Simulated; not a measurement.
# Eu2Ge2Se8Cd2, a composed functional: a self-consistent calculation at fixed positions

Program: an electronic-structure code (development build), plane waves with its own PAW datasets. The cell matches entry 7701945 of the Crystallography Open Database, at 0.979 times its volume per atom.

## Input

Lengths are in Å, energies in eV and positions fractional. Keys for the starting density, mixing and convergence are left out.

```yaml
crystal:
  lattice:
    - [-10.678179, 0.0, 0.0]
    - [0.0, -5.277021, 3.313935]
    - [0.0, 5.277021, 3.313935]
  atoms:
    - { symbol: Eu, position: [0.5, 0.64195, 0.64195] }
    - { symbol: Eu, position: [0.0, 0.64195, 0.64195] }
    - { symbol: Ge, position: [0.25, 0.93498, 0.37542] }
    - { symbol: Ge, position: [0.75, 0.37542, 0.93498] }
    - { symbol: Se, position: [0.25, 0.33542, 0.46238] }
    - { symbol: Se, position: [0.75, 0.46238, 0.33542] }
    - { symbol: Se, position: [0.42509, 0.71081, 0.17155] }
    - { symbol: Se, position: [0.57491, 0.17155, 0.71081] }
    - { symbol: Se, position: [0.07491, 0.71081, 0.17155] }
    - { symbol: Se, position: [0.92509, 0.17155, 0.71081] }
    - { symbol: Se, position: [0.75, 0.75185, 0.92877] }
    - { symbol: Se, position: [0.25, 0.92877, 0.75185] }
    - { symbol: Cd, position: [0.25, 0.3709, 0.03446] }
    - { symbol: Cd, position: [0.75, 0.03446, 0.3709] }
kpoints:
  mp_grid: { grid: [2, 3, 3], shift: [0.5, 0.0, 0.0] }
magnetization:
  spin_polarized: false
scf:
  occupations: { method: fermi_dirac }
  lower_state_search: standard
hamiltonian:
  pseudopotentials: { kind: paw }
  xc: { exchange: r2scan, correlation: pbesol }
basis:
  ecutwfc: 500
```

## Result

- Free energy: -86625.6907 eV per cell, -6187.5493 eV per atom (its zero depends on the PAW datasets)
- Energy extrapolated to zero smearing: -86625.5337 eV per cell
- Valence electrons: 230
- k-points at the start of the run: 4
- Spin: not polarised

Electrons near each atom are the smooth valence density's integral over a sphere (radii in Å: Eu 1.40, Ge 1.40, Se 1.40, Cd 1.40). The spheres may overlap, only waves up to 11 Å⁻¹ are summed, and the values aren't ionic charges.

| Atom | Electrons |
|---|---|
| Eu 1 | 14.66 |
| Eu 2 | 14.66 |
| Ge 3 | 13.20 |
| Ge 4 | 13.20 |
| Se 5 | 15.15 |
| Se 6 | 15.15 |
| Se 7 | 15.14 |
| Se 8 | 15.14 |
| Se 9 | 15.14 |
| Se 10 | 15.14 |
| Se 11 | 15.20 |
| Se 12 | 15.20 |
| Cd 13 | 18.72 |
| Cd 14 | 18.72 |

Long-wave Fourier components of the smooth valence density, as its integral over the cell times exp(-iG·r), in electrons:

| h k l | d, Å | Re | Im |
|---|---|---|---|
| 0 0 1 | 5.613 | -11.4 | 8.71 |
| 0 1 0 | 5.613 | -11.4 | 8.71 |
| 2 0 0 | 5.339 | -54.5 | 0.00 |
| 0 1 -1 | 5.277 | -35.4 | 0.00 |
| 1 0 1 | 4.968 | -11.1 | 0.59 |
| 1 0 -1 | 4.968 | 11.1 | 0.59 |
| 1 1 0 | 4.968 | 11.1 | -0.59 |
| 1 -1 0 | 4.968 | -11.1 | -0.59 |
| 1 1 -1 | 4.731 | -18.9 | 0.00 |
| 1 -1 1 | 4.731 | 18.9 | 0.00 |
| 2 0 1 | 3.869 | -10.7 | 33.0 |
| 2 0 -1 | 3.869 | -10.7 | -33.0 |
| 2 1 0 | 3.869 | -10.7 | 33.0 |
| 2 -1 0 | 3.869 | -10.7 | -33.0 |

This state isn't known to be the ground state.
